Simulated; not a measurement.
# CrIr3, a composed functional: a self-consistent calculation at fixed positions

Program: an electronic-structure code (development build), plane waves with its own PAW datasets. The cell is a known structure type with other elements put in, at an estimated volume. It was generated, and needn't be a real material.

## Input

Lengths are in Å, energies in eV and positions fractional. Keys for the starting density, mixing and convergence are left out.

```yaml
crystal:
  lattice:
    - [3.77685562, 0.0, 0.0]
    - [0.0, 3.77685562, 0.0]
    - [0.0, 0.0, 3.77685562]
  atoms:
    - { symbol: Cr, position: [0.0, 0.0, 0.0], spin: 3.0 }
    - { symbol: Ir, position: [0.0, 0.5, 0.5], spin: 1.0 }
    - { symbol: Ir, position: [0.5, 0.0, 0.5], spin: 1.0 }
    - { symbol: Ir, position: [0.5, 0.5, 0.0], spin: 1.0 }
kpoints:
  mp_grid: { grid: [3, 3, 3], shift: [0, 0, 0] }
magnetization:
  spin_polarized: true
scf:
  occupations: { method: fermi_dirac }
hamiltonian:
  pseudopotentials: { kind: paw }
  xc:
    exchange: pbe
    correlation: pbe
    exx: { coeff: 0.109, omega: 0.208 }
basis:
  ecutwfc: 420
```

## Result

The hybrid ran on the mesh above. Its free energy and density were then corrected to a 5×5×5 mesh, by adding the change that a PBE run showed between the two meshes.

- Free energy: -39186.1084 eV per cell, -9796.5271 eV per atom (its zero depends on the PAW datasets)
- Valence electrons: 65
- k-points at the start of the run: 4
- Spin: collinear
- Total spin moment of the cell: about 0.9 μB

Electrons near each atom are the smooth valence density's integral over a sphere (radii in Å: Cr 1.40, Ir 1.40). The spheres may overlap, only waves up to 11 Å⁻¹ are summed, and the values aren't ionic charges. The spin moments are the program's own, from other spheres that don't overlap.

| Atom | Electrons | Spin moment, μB |
|---|---|---|
| Cr 1 | 13.77 | 2.14 |
| Ir 2 | 16.32 | -0.51 |
| Ir 3 | 16.32 | -0.51 |
| Ir 4 | 16.32 | -0.51 |

Long-wave Fourier components of the smooth valence density, as its integral over the cell times exp(-iG·r), in electrons:

| h k l | d, Å | Re | Im |
|---|---|---|---|
| 0 0 1 | 3.777 | -1.27 | 0.00 |
| 0 1 0 | 3.777 | -1.27 | 0.00 |
| 1 0 0 | 3.777 | -1.27 | 0.00 |
| 0 1 1 | 2.671 | -0.15 | 0.00 |
| 0 1 -1 | 2.671 | -0.15 | 0.00 |
| 1 0 1 | 2.671 | -0.15 | 0.00 |
| 1 0 -1 | 2.671 | -0.15 | 0.00 |
| 1 1 0 | 2.671 | -0.15 | 0.00 |
| 1 -1 0 | 2.671 | -0.15 | 0.00 |
| 1 1 1 | 2.181 | 26.8 | 0.00 |
| 1 1 -1 | 2.181 | 26.8 | 0.00 |
| 1 -1 1 | 2.181 | 26.8 | 0.00 |
| 1 -1 -1 | 2.181 | 26.8 | 0.00 |
| 0 0 2 | 1.888 | 21.3 | 0.00 |

This state isn't known to be the ground state.
